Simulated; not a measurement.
# Y2Tl2Hg2Se8, a composed functional: a self-consistent calculation at fixed positions

Program: an electronic-structure code (development build), plane waves with its own PAW datasets. The cell is a known structure type with other elements put in, at an estimated volume. It was generated, and needn't be a real material.

## Input

Lengths are in Å, energies in eV and positions fractional. Keys for the starting density, mixing and convergence are left out.

```yaml
crystal:
  lattice:
    - [-10.857328, 0.0, 0.0]
    - [0.0, -5.38263, 3.324922]
    - [0.0, 5.38263, 3.324922]
  atoms:
    - { symbol: "Y", position: [0.0, 0.2532, 0.2532] }
    - { symbol: "Y", position: [0.5, 0.2532, 0.2532] }
    - { symbol: Tl, position: [0.75, 0.5194, 0.9558] }
    - { symbol: Tl, position: [0.25, 0.9558, 0.5194] }
    - { symbol: Hg, position: [0.75, 0.86097, 0.52687] }
    - { symbol: Hg, position: [0.25, 0.52687, 0.86097] }
    - { symbol: Se, position: [0.92374, 0.72152, 0.18248] }
    - { symbol: Se, position: [0.07626, 0.18248, 0.72152] }
    - { symbol: Se, position: [0.57626, 0.72152, 0.18248] }
    - { symbol: Se, position: [0.42374, 0.18248, 0.72152] }
    - { symbol: Se, position: [0.75, 0.1446, 0.9624] }
    - { symbol: Se, position: [0.25, 0.9624, 0.1446] }
    - { symbol: Se, position: [0.75, 0.4286, 0.5574] }
    - { symbol: Se, position: [0.25, 0.5574, 0.4286] }
kpoints:
  mp_grid: { grid: [2, 3, 3], shift: [0.0, 0.5, 0.5] }
magnetization:
  spin_polarized: false
scf:
  occupations: { method: fermi_dirac }
  lower_state_search: "off"
hamiltonian:
  pseudopotentials: { kind: paw }
  xc:
    exchange: { pbe: { weight: 1.0, kappa: 0.539, mu: 0.1983 } }
    correlation: pbe
basis:
  ecutwfc: 420
```

## Result

- Free energy: -101623.8578 eV per cell, -7258.8470 eV per atom (its zero depends on the PAW datasets)
- Energy extrapolated to zero smearing: -101623.8575 eV per cell
- Valence electrons: 216
- k-points at the start of the run: 8
- Spin: not polarised

Electrons near each atom are the smooth valence density's integral over a sphere (radii in Å: Y 1.40, Tl 1.40, Hg 1.40, Se 1.40). The spheres may overlap, only waves up to 11 Å⁻¹ are summed, and the values aren't ionic charges.

| Atom | Electrons |
|---|---|
| Y 1 | 8.56 |
| Y 2 | 8.56 |
| Tl 3 | 11.88 |
| Tl 4 | 11.88 |
| Hg 5 | 18.60 |
| Hg 6 | 18.60 |
| Se 7 | 15.11 |
| Se 8 | 15.11 |
| Se 9 | 15.11 |
| Se 10 | 15.11 |
| Se 11 | 15.20 |
| Se 12 | 15.20 |
| Se 13 | 15.16 |
| Se 14 | 15.16 |

Long-wave Fourier components of the smooth valence density, as its integral over the cell times exp(-iG·r), in electrons:

| h k l | d, Å | Re | Im |
|---|---|---|---|
| 0 0 1 | 5.657 | -3.50 | -3.32 |
| 0 1 0 | 5.657 | -3.50 | -3.32 |
| 2 0 0 | 5.429 | -62.5 | 0.00 |
| 0 1 -1 | 5.383 | -43.5 | 0.00 |
| 1 0 1 | 5.017 | 7.58 | 4.39 |
| 1 0 -1 | 5.017 | -7.58 | 4.39 |
| 1 1 0 | 5.017 | -7.58 | -4.39 |
| 1 -1 0 | 5.017 | 7.58 | -4.39 |
| 1 1 -1 | 4.822 | 19.5 | 0.00 |
| 1 -1 1 | 4.822 | -19.5 | 0.00 |
| 2 0 1 | 3.917 | 11.7 | -21.5 |
| 2 0 -1 | 3.917 | 11.7 | 21.5 |
| 2 1 0 | 3.917 | 11.7 | -21.5 |
| 2 -1 0 | 3.917 | 11.7 | 21.5 |

This state isn't known to be the ground state.
